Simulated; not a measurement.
# Cs2Lu2Cd2Te6, PBE: a self-consistent calculation at fixed positions

Program: an electronic-structure code (development build), plane waves with its own PAW datasets. The cell is a slab in vacuum. It was generated, and needn't be a real material.

## Input

Lengths are in Å, energies in eV and positions fractional. Keys for the starting density, mixing and convergence are left out.

```yaml
crystal:
  lattice:
    - [12.374896, 0.0, 0.0]
    - [2.229427, 10.710057, 0.0]
    - [0.0, 0.0, 14.720739]
  atoms:
    - { symbol: Cs, position: [0.220303, 0.477199, 0.067846] }
    - { symbol: Cs, position: [0.740645, 0.401188, 0.050664] }
    - { symbol: Lu, position: [0.440203, 0.795099, 0.173982] }
    - { symbol: Lu, position: [0.998005, 0.946646, 0.054775] }
    - { symbol: Cd, position: [0.253858, 0.030934, 0.020026] }
    - { symbol: Cd, position: [0.712099, 0.795708, 0.067751] }
    - { symbol: Te, position: [0.410296, 0.107633, 0.145538] }
    - { symbol: Te, position: [0.930125, 0.699161, 0.079749] }
    - { symbol: Te, position: [0.453586, 0.531611, 0.175332] }
    - { symbol: Te, position: [0.050629, 0.199364, 0.037945] }
    - { symbol: Te, position: [0.19019, 0.828013, 0.039794] }
    - { symbol: Te, position: [0.709972, 0.082175, 0.03996] }
kpoints:
  mp_grid: { grid: [2, 2, 1], shift: [0.0, 0.5, 0.0] }
magnetization:
  spin_polarized: false
scf:
  occupations: { method: fermi_dirac }
  lower_state_search: "off"
hamiltonian:
  pseudopotentials: { kind: paw }
  xc: pbe
basis:
  ecutwfc: 420
```

## Result

- Free energy: -99197.4778 eV per cell, -8266.4565 eV per atom (its zero depends on the PAW datasets)
- Energy extrapolated to zero smearing: -99197.3374 eV per cell
- Valence electrons: 204
- k-points at the start of the run: 2
- Spin: not polarised

Electrons near each atom are the smooth valence density's integral over a sphere (radii in Å: Cs 1.40, Lu 1.40, Cd 1.40, Te 1.40). The spheres may overlap, only waves up to 11 Å⁻¹ are summed, and the values aren't ionic charges.

| Atom | Electrons |
|---|---|
| Cs 1 | 6.68 |
| Cs 2 | 6.67 |
| Lu 3 | 22.59 |
| Lu 4 | 22.89 |
| Cd 5 | 18.77 |
| Cd 6 | 18.61 |
| Te 7 | 13.97 |
| Te 8 | 14.13 |
| Te 9 | 14.11 |
| Te 10 | 14.12 |
| Te 11 | 14.40 |
| Te 12 | 13.97 |

Long-wave Fourier components of the smooth valence density, as its integral over the cell times exp(-iG·r), in electrons:

| h k l | d, Å | Re | Im |
|---|---|---|---|
| 0 0 1 | 14.721 | 163 | -92.0 |
| 1 0 0 | 12.115 | 0.32 | -19.2 |
| 0 1 0 | 10.710 | 56.5 | 38.9 |
| 1 0 1 | 9.354 | 10.6 | 15.1 |
| 1 0 -1 | 9.354 | 33.0 | -36.2 |
| 1 1 0 | 8.984 | 12.1 | -19.6 |
| 0 1 1 | 8.661 | 82.5 | 12.7 |
| 0 1 -1 | 8.661 | 27.0 | 37.7 |
| 1 1 1 | 7.669 | -1.84 | -13.4 |
| 1 1 -1 | 7.669 | 20.5 | -7.85 |
| 0 0 2 | 7.360 | 79.0 | -120 |
| 1 -1 0 | 7.318 | 21.8 | -7.12 |
| 1 -1 1 | 6.553 | 28.3 | -20.5 |
| 1 -1 -1 | 6.553 | 14.4 | -7.59 |

This state isn't known to be the ground state.
